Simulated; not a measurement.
# Co8Ta4Ga4, PBE: a self-consistent calculation at fixed positions

Program: an electronic-structure code (development build), plane waves with its own PAW datasets. The cell is strained, with displaced atoms. It was generated, and needn't be a real material.

## Input

Lengths are in Å, energies in eV and positions fractional. Keys for the starting density, mixing and convergence are left out.

```yaml
crystal:
  lattice:
    - [-5.915341, -0.036636, 0.122095]
    - [-0.122095, -0.039663, 5.972949]
    - [-2.982083, 6.000206, 3.007859]
  atoms:
    - { symbol: Co, position: [0.634012, 0.109735, 0.255047] }
    - { symbol: Co, position: [0.158074, 0.604279, 0.25221] }
    - { symbol: Co, position: [0.903572, 0.877635, 0.723511] }
    - { symbol: Co, position: [0.381698, 0.383652, 0.763562] }
    - { symbol: Co, position: [0.880363, 0.409033, 0.710506] }
    - { symbol: Co, position: [0.39708, 0.861621, 0.730976] }
    - { symbol: Co, position: [0.679719, 0.674865, 0.186825] }
    - { symbol: Co, position: [0.115234, 0.156499, 0.249375] }
    - { symbol: Ta, position: [0.231864, 0.241613, 0.531775] }
    - { symbol: Ta, position: [0.793983, 0.765563, 0.489622] }
    - { symbol: Ta, position: [0.996333, 0.500288, 0.98174] }
    - { symbol: Ta, position: [0.49214, 0.002992, 0.011128] }
    - { symbol: Ga, position: [0.014077, 0.027829, 0.01278] }
    - { symbol: Ga, position: [0.475232, 0.515817, 0.995986] }
    - { symbol: Ga, position: [0.266166, 0.732747, 0.489601] }
    - { symbol: Ga, position: [0.760529, 0.278593, 0.494335] }
kpoints:
  mp_grid: { grid: [4, 4, 3], shift: [0.5, 0.0, 0.5] }
magnetization:
  spin_polarized: false
scf:
  occupations: { method: fermi_dirac }
  lower_state_search: "off"
hamiltonian:
  pseudopotentials: { kind: paw }
  xc: pbe
basis:
  ecutwfc: 420
```

## Result

- Free energy: -95873.0648 eV per cell, -5992.0665 eV per atom (its zero depends on the PAW datasets)
- Energy extrapolated to zero smearing: -95872.7996 eV per cell
- Valence electrons: 240
- k-points at the start of the run: 24
- Spin: not polarised

Electrons near each atom are the smooth valence density's integral over a sphere (radii in Å: Co 1.39, Ta 1.40, Ga 1.40). The spheres may overlap, only waves up to 11 Å⁻¹ are summed, and the values aren't ionic charges.

| Atom | Electrons |
|---|---|
| Co 1 | 16.95 |
| Co 2 | 17.14 |
| Co 3 | 17.09 |
| Co 4 | 17.15 |
| Co 5 | 17.31 |
| Co 6 | 16.95 |
| Co 7 | 17.04 |
| Co 8 | 17.12 |
| Ta 9 | 11.39 |
| Ta 10 | 11.55 |
| Ta 11 | 11.45 |
| Ta 12 | 11.32 |
| Ga 13 | 12.45 |
| Ga 14 | 12.50 |
| Ga 15 | 12.50 |
| Ga 16 | 12.43 |

Long-wave Fourier components of the smooth valence density, as the integral over the cell of the density times exp(-iG·r), in electrons:

| h k l | d, Å | Re | Im |
|---|---|---|---|
| 0 0 1 | 6.038 | -1.45 | 0.44 |
| 0 1 0 | 5.378 | -4.08 | 3.42 |
| 1 0 0 | 5.334 | 7.06 | -1.43 |
| 0 1 1 | 5.324 | -3.72 | -5.67 |
| 1 0 1 | 5.285 | -5.93 | -4.54 |
| 1 1 1 | 4.289 | 0.04 | 3.28 |
| 1 -1 0 | 4.117 | 0.70 | 11.4 |
| 1 1 0 | 3.526 | -1.39 | -0.18 |
| 1 1 2 | 3.467 | -1.30 | -0.99 |
| 1 -1 1 | 3.402 | 29.1 | 5.22 |
| 1 -1 -1 | 3.400 | 7.27 | 0.56 |
| 0 1 -1 | 3.357 | 0.17 | 8.47 |
| 1 0 -1 | 3.345 | -11.5 | 1.46 |
| 0 1 2 | 3.317 | 5.09 | -2.60 |

This state isn't known to be the ground state. Spin polarisation was switched off, and a magnetic state may lie much lower.
